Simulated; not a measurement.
# Si4Co2Tb2, r2SCAN +U: a self-consistent calculation at fixed positions

Program: an electronic-structure code (development build), plane waves with its own PAW datasets. The cell is strained, with displaced atoms. It was generated, and needn't be a real material.

## Input

Lengths are in Å, energies in eV and positions fractional. Keys for the starting density, mixing and convergence are left out.

```yaml
crystal:
  lattice:
    - [4.062687, 0.019582, 0.02836]
    - [1.991767, -8.114346, 0.017391]
    - [-0.027923, 0.001564, -3.911946]
  atoms:
    - { symbol: Si, position: [0.744076, 0.496672, 0.745633] }
    - { symbol: Si, position: [0.251958, 0.49755, 0.256893] }
    - { symbol: Co, position: [0.336221, 0.345006, 0.741105] }
    - { symbol: Co, position: [0.702236, 0.644678, 0.242379] }
    - { symbol: Tb, position: [0.129376, 0.787049, 0.749675] }
    - { symbol: Tb, position: [0.904804, 0.207745, 0.240343] }
    - { symbol: Si, position: [0.445699, 0.103407, 0.745941] }
    - { symbol: Si, position: [0.55241, 0.884795, 0.239115] }
kpoints:
  mp_grid: { grid: [5, 3, 5], shift: [0.0, 0.0, 0.0] }
magnetization:
  spin_polarized: false
scf:
  occupations: { method: fermi_dirac }
hamiltonian:
  pseudopotentials: { kind: paw }
  xc: r2scan
  hubbard:
    projectors: all-electron-ortho-atomic
    sites:
      - { species: Co, l: d, u_eff: 4.61 }
      - { species: Tb, l: f, u_eff: 5.24 }
basis:
  ecutwfc: 500
```

## Result

- Free energy: -32718.3888 eV per cell, -4089.7986 eV per atom (its zero depends on the PAW datasets)
- Energy extrapolated to zero smearing: -32718.3332 eV per cell
- Valence electrons: 88
- k-points at the start of the run: 38
- Spin: not polarised

Electrons near each atom are the smooth valence density's integral over a sphere (radii in Å: Si 1.40, Co 1.39, Tb 1.40). The spheres may overlap, only waves up to 11 Å⁻¹ are summed, and the values aren't ionic charges.

| Atom | Electrons |
|---|---|
| Si 1 | 3.65 |
| Si 2 | 3.66 |
| Co 3 | 17.62 |
| Co 4 | 17.66 |
| Tb 5 | 16.78 |
| Tb 6 | 16.76 |
| Si 7 | 3.91 |
| Si 8 | 3.94 |

Eigenvalues of the Hubbard occupation matrices (for one spin):

- Co 3 3d: 0.74 0.81 0.82 0.84 0.90
- Co 4 3d: 0.75 0.81 0.82 0.84 0.89
- Tb 5 4f: 0.01 0.01 0.01 1.00 1.00 1.00 1.00
- Tb 6 4f: 0.01 0.01 0.01 1.00 1.00 1.00 1.00

Long-wave Fourier components of the smooth valence density, as its integral over the cell times exp(-iG·r), in electrons:

| h k l | d, Å | Re | Im |
|---|---|---|---|
| 0 1 0 | 8.124 | -12.1 | -0.41 |
| 0 2 0 | 4.062 | -28.8 | -1.18 |
| 1 0 0 | 3.950 | 5.45 | -0.87 |
| 1 1 0 | 3.932 | 4.63 | -0.95 |
| 0 0 1 | 3.912 | 0.64 | 0.03 |
| 0 1 -1 | 3.526 | 0.99 | 0.08 |
| 0 1 1 | 3.523 | -0.19 | 0.89 |
| 1 -1 0 | 3.265 | 13.8 | -2.64 |
| 1 2 0 | 3.235 | 16.3 | -0.95 |
| 0 2 -1 | 2.819 | 31.5 | 0.26 |
| 0 2 1 | 2.816 | -32.5 | -3.23 |
| 1 0 -1 | 2.798 | -34.3 | 5.81 |
| 1 1 -1 | 2.793 | 32.9 | -4.68 |
| 1 0 1 | 2.761 | 35.4 | -2.61 |

This state isn't known to be the ground state.
